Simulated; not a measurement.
# Yb2S6La2, r2SCAN: a self-consistent calculation at fixed positions

Program: an electronic-structure code (development build), plane waves with its own PAW datasets. The cell is strained, with displaced atoms. It was generated, and needn't be a real material.

## Input

Lengths are in Å, energies in eV and positions fractional. Keys for the starting density, mixing and convergence are left out.

```yaml
crystal:
  lattice:
    - [3.888338, 0.056093, 0.03063]
    - [1.853878, -6.100763, -0.056398]
    - [-0.074268, -0.108023, -9.622665]
  atoms:
    - { symbol: Yb, position: [0.986505, 0.005104, 0.997311] }
    - { symbol: Yb, position: [0.992291, 0.005762, 0.497307] }
    - { symbol: S, position: [0.363248, 0.287351, 0.945975] }
    - { symbol: S, position: [0.643279, 0.719445, 0.444006] }
    - { symbol: S, position: [0.643903, 0.714048, 0.065624] }
    - { symbol: S, position: [0.345401, 0.285584, 0.559359] }
    - { symbol: S, position: [0.07853, 0.836128, 0.751238] }
    - { symbol: S, position: [0.90842, 0.170681, 0.246329] }
    - { symbol: La, position: [0.750435, 0.501569, 0.749248] }
    - { symbol: La, position: [0.248474, 0.489197, 0.252999] }
kpoints:
  mp_grid: { grid: [5, 3, 2], shift: [0.0, 0.0, 0.5] }
magnetization:
  spin_polarized: false
scf:
  occupations: { method: gaussian, width: 0.0542 }
  lower_state_search: standard
hamiltonian:
  pseudopotentials: { kind: paw }
  xc: r2scan
basis:
  ecutwfc: 500
```

## Result

- Free energy: -45598.0325 eV per cell, -4559.8033 eV per atom (its zero depends on the PAW datasets)
- Energy extrapolated to zero smearing: -45598.0233 eV per cell
- Valence electrons: 106
- k-points at the start of the run: 15
- Spin: not polarised

Electrons near each atom are the smooth valence density's integral over a sphere (radii in Å: Yb 1.40, S 1.32, La 1.40). The spheres may overlap, only waves up to 11 Å⁻¹ are summed, and the values aren't ionic charges.

| Atom | Electrons |
|---|---|
| Yb 1 | 22.10 |
| Yb 2 | 22.11 |
| S 3 | 5.43 |
| S 4 | 5.40 |
| S 5 | 5.39 |
| S 6 | 5.42 |
| S 7 | 5.48 |
| S 8 | 5.52 |
| La 9 | 8.14 |
| La 10 | 8.17 |

Long-wave Fourier components of the smooth valence density, as its integral over the cell times exp(-iG·r), in electrons:

| h k l | d, Å | Re | Im |
|---|---|---|---|
| 0 0 1 | 9.620 | -0.12 | -0.28 |
| 0 1 0 | 6.126 | 27.0 | -1.98 |
| 0 1 1 | 5.221 | -2.11 | 0.02 |
| 0 1 -1 | 5.115 | 2.20 | -0.31 |
| 0 0 2 | 4.810 | 30.5 | 0.80 |
| 0 1 2 | 3.825 | 42.0 | 0.12 |
| 0 1 -2 | 3.742 | 41.5 | -2.29 |
| 1 0 0 | 3.736 | 33.8 | 2.65 |
| 1 1 0 | 3.674 | 32.8 | 1.32 |
| 1 0 -1 | 3.508 | 2.46 | 0.66 |
| 1 0 1 | 3.458 | -2.82 | 1.10 |
| 1 1 -1 | 3.441 | -2.28 | 0.55 |
| 1 1 1 | 3.424 | 3.18 | 1.25 |
| 0 0 3 | 3.207 | -0.20 | -0.17 |

This state isn't known to be the ground state.
